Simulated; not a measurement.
# KSnIn2Ga2Se8, r2SCAN: a self-consistent calculation at fixed positions

Program: an electronic-structure code (development build), plane waves with its own PAW datasets. The cell is a crystal's, with a point defect. It was generated, and needn't be a real material.

## Input

Lengths are in Å, energies in eV and positions fractional. Keys for the starting density, mixing and convergence are left out.

```yaml
crystal:
  lattice:
    - [3.997922, 6.926623, 0.00081]
    - [-3.998577, 6.927, 0.000681]
    - [0.000104, 0.000693, 6.440207]
  atoms:
    - { symbol: K, position: [0.006038, 0.993068, 0.520548] }
    - { symbol: Sn, position: [0.496559, 0.501245, 0.016581] }
    - { symbol: In, position: [0.002121, 0.504222, 0.995007] }
    - { symbol: In, position: [0.519135, 0.9698, 0.992086] }
    - { symbol: Ga, position: [0.652624, 0.649029, 0.594768] }
    - { symbol: Ga, position: [0.341626, 0.326782, 0.402765] }
    - { symbol: Se, position: [0.677795, 0.666327, 0.239921] }
    - { symbol: Se, position: [0.328707, 0.332943, 0.74681] }
    - { symbol: Se, position: [0.814078, 0.36311, 0.755414] }
    - { symbol: Se, position: [0.835782, 0.82089, 0.755552] }
    - { symbol: Se, position: [0.343988, 0.837811, 0.776271] }
    - { symbol: Se, position: [0.178342, 0.648921, 0.23236] }
    - { symbol: Se, position: [0.643969, 0.172749, 0.254328] }
    - { symbol: Se, position: [0.182994, 0.15861, 0.227115] }
kpoints:
  mp_grid: { grid: [3, 3, 3], shift: [0.0, 0.0, 0.0] }
magnetization:
  spin_polarized: false
scf:
  occupations: { method: fermi_dirac }
  lower_state_search: "off"
hamiltonian:
  pseudopotentials: { kind: paw }
  xc: r2scan
total_charge: 1
basis:
  ecutwfc: 500
```

## Result

- Free energy: -70227.2013 eV per cell, -5016.2287 eV per atom (its zero depends on the PAW datasets)
- Energy extrapolated to zero smearing: -70227.1987 eV per cell
- Valence electrons: 202
- k-points at the start of the run: 14
- Spin: not polarised

Electrons near each atom are the smooth valence density's integral over a sphere (radii in Å: K 1.40, Sn 1.40, In 1.40, Ga 1.40, Se 1.40). The spheres may overlap, only waves up to 11 Å⁻¹ are summed, and the values aren't ionic charges.

| Atom | Electrons |
|---|---|
| K 1 | 7.95 |
| Sn 2 | 12.03 |
| In 3 | 11.34 |
| In 4 | 11.39 |
| Ga 5 | 12.22 |
| Ga 6 | 12.29 |
| Se 7 | 15.16 |
| Se 8 | 15.15 |
| Se 9 | 15.13 |
| Se 10 | 15.03 |
| Se 11 | 15.09 |
| Se 12 | 15.08 |
| Se 13 | 15.08 |
| Se 14 | 15.00 |

Long-wave Fourier components of the smooth valence density, as its integral over the cell times exp(-iG·r), in electrons:

| h k l | d, Å | Re | Im |
|---|---|---|---|
| 1 1 0 | 6.927 | -19.0 | -0.92 |
| 0 1 0 | 6.926 | -21.2 | 2.96 |
| 1 0 0 | 6.925 | -22.5 | -0.53 |
| 0 0 1 | 6.440 | 14.7 | 0.58 |
| 1 1 1 | 4.717 | 5.61 | -3.05 |
| 0 1 1 | 4.716 | -20.4 | 5.28 |
| 1 0 1 | 4.716 | -19.7 | 0.81 |
| 0 1 -1 | 4.716 | 5.59 | 5.60 |
| 1 1 -1 | 4.716 | -23.3 | -3.01 |
| 1 0 -1 | 4.716 | 6.23 | -5.21 |
| 1 2 0 | 3.999 | 17.2 | -0.91 |
| 2 1 0 | 3.999 | 17.0 | 1.33 |
| 1 -1 0 | 3.998 | 19.4 | -5.72 |
| 2 2 0 | 3.463 | -30.2 | -1.09 |

This state isn't known to be the ground state.
